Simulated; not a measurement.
# Sr4Mn2O8, PBE: a self-consistent calculation at fixed positions

Program: an electronic-structure code (development build), plane waves with its own PAW datasets. The cell matches entry 1008125 of the Crystallography Open Database, at 0.986 times its volume per atom.

## Input

Lengths are in Å, energies in eV and positions fractional. Keys for the starting density, mixing and convergence are left out.

```yaml
crystal:
  lattice:
    - [0.0, 0.0, 12.43519714]
    - [-3.76857327, 3.76857327, 0.0]
    - [1.88428664, 1.88428664, -6.21759857]
  atoms:
    - { symbol: Sr, position: [0.356, 0.0, 0.0] }
    - { symbol: Sr, position: [0.856, 0.5, 0.0] }
    - { symbol: Sr, position: [0.144, 0.5, 0.0] }
    - { symbol: Sr, position: [0.644, 0.0, 0.0] }
    - { symbol: Mn, position: [0.0, 0.0, 0.0], spin: 4.5 }
    - { symbol: Mn, position: [0.5, 0.5, 0.0], spin: -4.5 }
    - { symbol: O, position: [0.25, 0.25, 0.5] }
    - { symbol: O, position: [0.75, 0.75, 0.5] }
    - { symbol: O, position: [0.25, 0.75, 0.5] }
    - { symbol: O, position: [0.75, 0.25, 0.5] }
    - { symbol: O, position: [0.157, 0.0, 0.0] }
    - { symbol: O, position: [0.657, 0.5, 0.0] }
    - { symbol: O, position: [0.343, 0.5, 0.0] }
    - { symbol: O, position: [0.843, 0.0, 0.0] }
kpoints:
  mp_grid: { grid: [4, 4, 7], shift: [0.0, 0.0, 0.0] }
magnetization:
  spin_polarized: true
scf:
  occupations: { method: fermi_dirac, width: 0.0236 }
hamiltonian:
  pseudopotentials: { kind: paw }
  xc: pbe
basis:
  ecutwfc: 420
```

## Result

- Free energy: -26528.6356 eV per cell, -1894.9025 eV per atom (its zero depends on the PAW datasets)
- Energy extrapolated to zero smearing: -26528.6356 eV per cell
- Valence electrons: 118
- k-points at the start of the run: 45
- Spin: collinear
- Total spin moment of the cell: about 0.0 μB

Electrons near each atom are the smooth valence density's integral over a sphere (radii in Å: Sr 1.40, Mn 1.40, O 0.95). The spheres may overlap, only waves up to 11 Å⁻¹ are summed, and the values aren't ionic charges. The spin moments are the program's own, from other spheres that don't overlap.

| Atom | Electrons | Spin moment, μB |
|---|---|---|
| Sr 1 | 8.15 | 0.00 |
| Sr 2 | 8.15 | 0.00 |
| Sr 3 | 8.15 | 0.00 |
| Sr 4 | 8.15 | 0.00 |
| Mn 5 | 15.85 | 2.26 |
| Mn 6 | 15.85 | -2.26 |
| O 7 | 5.76 | 0.00 |
| O 8 | 5.76 | 0.00 |
| O 9 | 5.76 | 0.00 |
| O 10 | 5.76 | 0.00 |
| O 11 | 5.65 | 0.01 |
| O 12 | 5.65 | -0.01 |
| O 13 | 5.65 | -0.01 |
| O 14 | 5.65 | 0.01 |

Long-wave Fourier components of the smooth valence density, as its integral over the cell times exp(-iG·r), in electrons:

| h k l | d, Å | Re | Im |
|---|---|---|---|
| 2 0 -1 | 6.218 | 33.0 | 0.00 |
| 1 1 0 | 3.607 | 19.5 | 0.00 |
| 1 -1 -1 | 3.607 | 19.5 | 0.00 |
| 1 1 -1 | 3.607 | 19.5 | 0.00 |
| 1 -1 0 | 3.607 | 19.5 | 0.00 |
| 4 0 -2 | 3.109 | 8.79 | 0.00 |
| 3 1 -1 | 2.788 | 17.9 | 0.00 |
| 3 -1 -2 | 2.788 | 17.9 | 0.00 |
| 3 1 -2 | 2.788 | 17.9 | 0.00 |
| 3 -1 -1 | 2.788 | 17.9 | 0.00 |
| 0 0 1 | 2.665 | 35.0 | 0.00 |
| 0 2 0 | 2.665 | 35.0 | 0.00 |
| 2 0 0 | 2.449 | -7.09 | 0.00 |
| 2 0 -2 | 2.449 | -7.09 | 0.00 |

This state isn't known to be the ground state.
